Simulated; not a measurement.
# CaSi2Ir2, PBE: a self-consistent calculation at fixed positions

Program: an electronic-structure code (development build), plane waves with its own PAW datasets. The cell is a known structure type with other elements put in, then strained and with its atoms displaced. It was generated, and needn't be a real material.

## Input

Lengths are in Å, energies in eV and positions fractional. Keys for the starting density, mixing and convergence are left out.

```yaml
crystal:
  lattice:
    - [0.040836, 3.967366, -0.038485]
    - [4.069193, 0.040836, 0.002198]
    - [2.052288, 2.051843, -4.993628]
  atoms:
    - { symbol: Ca, position: [0.084367, 0.020579, 0.976393] }
    - { symbol: Si, position: [0.388862, 0.357513, 0.274587] }
    - { symbol: Si, position: [0.601181, 0.665094, 0.723416] }
    - { symbol: Ir, position: [0.792918, 0.246661, 0.470919] }
    - { symbol: Ir, position: [0.243815, 0.805925, 0.496326] }
kpoints:
  mp_grid: { grid: [5, 5, 4], shift: [0.0, 0.0, 0.0] }
magnetization:
  spin_polarized: false
scf:
  occupations: { method: fermi_dirac }
  lower_state_search: "off"
hamiltonian:
  pseudopotentials: { kind: paw }
  xc: pbe
basis:
  ecutwfc: 420
```

## Result

- Free energy: -26961.2762 eV per cell, -5392.2552 eV per atom (its zero depends on the PAW datasets)
- Energy extrapolated to zero smearing: -26961.2548 eV per cell
- Valence electrons: 52
- k-points at the start of the run: 51
- Spin: not polarised

Electrons near each atom are the smooth valence density's integral over a sphere (radii in Å: Ca 1.40, Si 1.40, Ir 1.40). The spheres may overlap, only waves up to 11 Å⁻¹ are summed, and the values aren't ionic charges.

| Atom | Electrons |
|---|---|
| Ca 1 | 8.61 |
| Si 2 | 4.74 |
| Si 3 | 4.31 |
| Ir 4 | 16.62 |
| Ir 5 | 16.65 |

Long-wave Fourier components of the smooth valence density, as its integral over the cell times exp(-iG·r), in electrons:

| h k l | d, Å | Re | Im |
|---|---|---|---|
| 0 0 1 | 4.975 | -20.6 | -1.70 |
| 0 1 0 | 3.768 | 9.00 | -1.46 |
| 0 1 1 | 3.764 | -2.30 | 0.70 |
| 1 0 1 | 3.709 | 2.71 | -2.53 |
| 1 0 0 | 3.660 | 6.56 | -3.86 |
| 1 1 1 | 2.869 | -12.1 | 0.70 |
| 1 -1 0 | 2.812 | -11.0 | -2.77 |
| 0 1 -1 | 2.572 | 4.11 | -0.92 |
| 0 1 2 | 2.569 | 11.5 | 0.98 |
| 1 0 2 | 2.569 | 5.83 | -1.09 |
| 1 0 -1 | 2.520 | 0.91 | -2.12 |
| 1 1 2 | 2.500 | 20.0 | -2.90 |
| 0 0 2 | 2.487 | 18.8 | 4.60 |
| 1 1 0 | 2.472 | 18.8 | -7.29 |

This state isn't known to be the ground state.
